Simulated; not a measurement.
# Pb2Ti2O6, r2SCAN +U: a self-consistent calculation at fixed positions

Program: an electronic-structure code (development build), plane waves with its own PAW datasets. The cell matches entry 2107526 of the Crystallography Open Database, at 1.033 times its volume per atom.

## Input

Lengths are in Å, energies in eV and positions fractional. Keys for the starting density, mixing and convergence are left out.

```yaml
crystal:
  lattice:
    - [3.98679464, 3.98679464, 0.0]
    - [0.0, 3.98679464, 4.08445518]
    - [3.98679464, 0.0, 4.08445518]
  atoms:
    - { symbol: Pb, position: [0.0, 0.0, 0.0] }
    - { symbol: Pb, position: [0.5, 0.5, 0.5] }
    - { symbol: Ti, position: [0.2375, 0.2625, 0.2625] }
    - { symbol: Ti, position: [0.7375, 0.7625, 0.7625] }
    - { symbol: O, position: [0.464, 0.036, 0.036] }
    - { symbol: O, position: [0.964, 0.536, 0.536] }
    - { symbol: O, position: [0.464, 0.536, 0.036] }
    - { symbol: O, position: [0.964, 0.036, 0.536] }
    - { symbol: O, position: [0.464, 0.036, 0.536] }
    - { symbol: O, position: [0.964, 0.536, 0.036] }
kpoints:
  mp_grid: { grid: [4, 4, 4], shift: [0.0, 0.0, 0.0] }
magnetization:
  spin_polarized: true
scf:
  occupations: { method: fermi_dirac }
hamiltonian:
  pseudopotentials: { kind: paw }
  xc: r2scan
  hubbard: { projectors: atomic, sites: [{ species: Ti, l: d, u_eff: 3.96 }] }
basis:
  ecutwfc: 500
```

## Result

- Free energy: -32262.6755 eV per cell, -3226.2675 eV per atom (its zero depends on the PAW datasets)
- Energy extrapolated to zero smearing: -32262.6755 eV per cell
- Valence electrons: 88
- k-points at the start of the run: 13
- Spin: collinear, with every site's spin moment under 0.01 μB

Electrons near each atom are the smooth valence density's integral over a sphere (radii in Å: Pb 1.40, Ti 1.40, O 0.95). The spheres may overlap, only waves up to 11 Å⁻¹ are summed, and the values aren't ionic charges.

| Atom | Electrons |
|---|---|
| Pb 1 | 11.75 |
| Pb 2 | 11.75 |
| Ti 3 | 11.60 |
| Ti 4 | 11.60 |
| O 5 | 5.71 |
| O 6 | 5.71 |
| O 7 | 5.72 |
| O 8 | 5.72 |
| O 9 | 5.72 |
| O 10 | 5.72 |

Long-wave Fourier components of the smooth valence density, as its integral over the cell times exp(-iG·r), in electrons:

| h k l | d, Å | Re | Im |
|---|---|---|---|
| 0 1 1 | 4.085 | -7.39 | 7.16 |
| 1 0 1 | 3.987 | -8.60 | 0.00 |
| 1 1 0 | 3.987 | -8.60 | 0.00 |
| 1 0 -1 | 2.853 | 19.7 | -1.72 |
| 1 1 2 | 2.853 | 19.7 | 1.72 |
| 1 2 1 | 2.853 | 19.7 | 1.72 |
| 1 -1 0 | 2.853 | 19.7 | -1.72 |
| 0 1 -1 | 2.819 | 18.7 | 0.00 |
| 2 1 1 | 2.819 | 18.7 | 0.00 |
| 0 0 2 | 2.320 | 19.6 | -7.94 |
| 0 2 0 | 2.320 | 19.6 | -7.94 |
| 2 0 0 | 2.320 | 19.6 | 7.94 |
| 2 2 2 | 2.320 | 19.6 | -7.94 |
| 0 2 2 | 2.042 | 29.8 | -17.9 |

This state isn't known to be the ground state.
